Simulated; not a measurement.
# ReC2, PBE: a self-consistent calculation at fixed positions

Program: an electronic-structure code (development build), plane waves with its own PAW datasets. The cell is a known structure type with other elements put in, at an estimated volume. It was generated, and needn't be a real material.

## Input

Lengths are in Å, energies in eV and positions fractional. Keys for the starting density, mixing and convergence are left out.

```yaml
crystal:
  lattice:
    - [0.0, 2.370065, 2.370065]
    - [2.370065, 0.0, 2.370065]
    - [2.370065, 2.370065, 0.0]
  atoms:
    - { symbol: Re, position: [0.0, 0.0, 0.0] }
    - { symbol: C, position: [0.25, 0.25, 0.25] }
    - { symbol: C, position: [0.75, 0.75, 0.75] }
kpoints:
  mp_grid: { grid: [7, 7, 7], shift: [0.0, 0.0, 0.0] }
magnetization:
  spin_polarized: false
scf:
  occupations: { method: fermi_dirac, width: 0.079 }
  lower_state_search: "off"
hamiltonian:
  pseudopotentials: { kind: paw }
  xc: pbe
basis:
  ecutwfc: 420
```

## Result

- Free energy: -11363.7966 eV per cell, -3787.9322 eV per atom (its zero depends on the PAW datasets)
- Energy extrapolated to zero smearing: -11363.7795 eV per cell
- Valence electrons: 23
- k-points at the start of the run: 20
- Spin: not polarised

Electrons near each atom are the smooth valence density's integral over a sphere (radii in Å: Re 1.40, C 1.06). The spheres may overlap, only waves up to 11 Å⁻¹ are summed, and the values aren't ionic charges.

| Atom | Electrons |
|---|---|
| Re 1 | 14.82 |
| C 2 | 4.12 |
| C 3 | 4.12 |

Long-wave Fourier components of the smooth valence density, as its integral over the cell times exp(-iG·r), in electrons:

| h k l | d, Å | Re | Im |
|---|---|---|---|
| 0 1 0 | 2.737 | 7.41 | 0.00 |
| 1 0 0 | 2.737 | 7.41 | 0.00 |
| 1 1 1 | 2.737 | 7.41 | 0.00 |
| 0 0 1 | 2.737 | 7.41 | 0.00 |
| 0 1 1 | 2.370 | 2.64 | 0.00 |
| 1 0 1 | 2.370 | 2.64 | 0.00 |
| 1 1 0 | 2.370 | 2.64 | 0.00 |
| 1 -1 0 | 1.676 | 4.58 | 0.00 |
| 1 2 1 | 1.676 | 4.58 | 0.00 |
| 2 1 1 | 1.676 | 4.58 | 0.00 |
| 0 1 -1 | 1.676 | 4.58 | 0.00 |
| 1 0 -1 | 1.676 | 4.58 | 0.00 |
| 1 1 2 | 1.676 | 4.58 | 0.00 |
| 0 2 1 | 1.429 | 1.91 | 0.00 |

This state isn't known to be the ground state.
